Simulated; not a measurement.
# Cl4S4Re6, PBE: a self-consistent calculation at fixed positions

Program: an electronic-structure code (development build), plane waves with its own PAW datasets. The cell is a known structure type with other elements put in, then strained and with its atoms displaced. It was generated, and needn't be a real material.

## Input

Lengths are in Å, energies in eV and positions fractional. Keys for the starting density, mixing and convergence are left out.

```yaml
crystal:
  lattice:
    - [-4.372644, 4.191044, 4.262312]
    - [4.164672, -4.234815, 4.098112]
    - [4.275538, 4.13771, -4.306084]
  atoms:
    - { symbol: Cl, position: [0.038227, 0.042958, 0.04506] }
    - { symbol: Cl, position: [0.474374, 0.988456, 0.435274] }
    - { symbol: Cl, position: [0.467981, 0.508313, 0.001748] }
    - { symbol: Cl, position: [0.004848, 0.459354, 0.511344] }
    - { symbol: S, position: [0.538353, 0.531849, 0.546246] }
    - { symbol: S, position: [0.500926, 0.996361, 0.959078] }
    - { symbol: S, position: [0.960013, 0.506152, 0.987093] }
    - { symbol: S, position: [0.997029, 0.970329, 0.488241] }
    - { symbol: Re, position: [0.249184, 0.553074, 0.2975] }
    - { symbol: Re, position: [0.734007, 0.946551, 0.200607] }
    - { symbol: Re, position: [0.29769, 0.241688, 0.553265] }
    - { symbol: Re, position: [0.217883, 0.77544, 0.970977] }
    - { symbol: Re, position: [0.535648, 0.287366, 0.230252] }
    - { symbol: Re, position: [0.947931, 0.208677, 0.757239] }
kpoints:
  mp_grid: { grid: [3, 3, 3], shift: [0.5, 0.0, 0.0] }
magnetization:
  spin_polarized: false
scf:
  occupations: { method: fermi_dirac }
  lower_state_search: "off"
hamiltonian:
  pseudopotentials: { kind: paw }
  xc: pbe
basis:
  ecutwfc: 420
```

## Result

- Free energy: -73118.7201 eV per cell, -5222.7657 eV per atom (its zero depends on the PAW datasets)
- Energy extrapolated to zero smearing: -73118.3851 eV per cell
- Valence electrons: 142
- k-points at the start of the run: 14
- Spin: not polarised

Electrons near each atom are the smooth valence density's integral over a sphere (radii in Å: Cl 1.28, S 1.32, Re 1.40). The spheres may overlap, only waves up to 11 Å⁻¹ are summed, and the values aren't ionic charges.

| Atom | Electrons |
|---|---|
| Cl 1 | 6.12 |
| Cl 2 | 6.17 |
| Cl 3 | 6.17 |
| Cl 4 | 6.11 |
| S 5 | 5.65 |
| S 6 | 5.97 |
| S 7 | 5.82 |
| S 8 | 5.92 |
| Re 9 | 13.42 |
| Re 10 | 13.67 |
| Re 11 | 13.64 |
| Re 12 | 13.62 |
| Re 13 | 13.47 |
| Re 14 | 13.48 |

Long-wave Fourier components of the smooth valence density, as its integral over the cell times exp(-iG·r), in electrons:

| h k l | d, Å | Re | Im |
|---|---|---|---|
| 1 0 -1 | 6.087 | -0.18 | -17.3 |
| 1 -1 0 | 5.995 | -1.73 | 15.9 |
| 0 1 -1 | 5.931 | -1.56 | 18.7 |
| 1 0 0 | 5.864 | -2.74 | -18.7 |
| 0 0 1 | 5.856 | 3.10 | -18.3 |
| 0 1 0 | 5.791 | 2.92 | -16.3 |
| 1 -1 -1 | 4.215 | -14.6 | -2.09 |
| 1 1 -1 | 4.176 | -14.4 | -1.29 |
| 1 -1 1 | 4.163 | -14.4 | 0.72 |
| 2 -1 -1 | 3.509 | -9.90 | 20.5 |
| 2 0 -1 | 3.471 | 12.0 | -19.7 |
| 1 1 -2 | 3.470 | -9.59 | -21.3 |
| 1 0 -2 | 3.466 | -6.96 | -22.8 |
| 2 -1 0 | 3.450 | -11.8 | 20.9 |

This state isn't known to be the ground state.
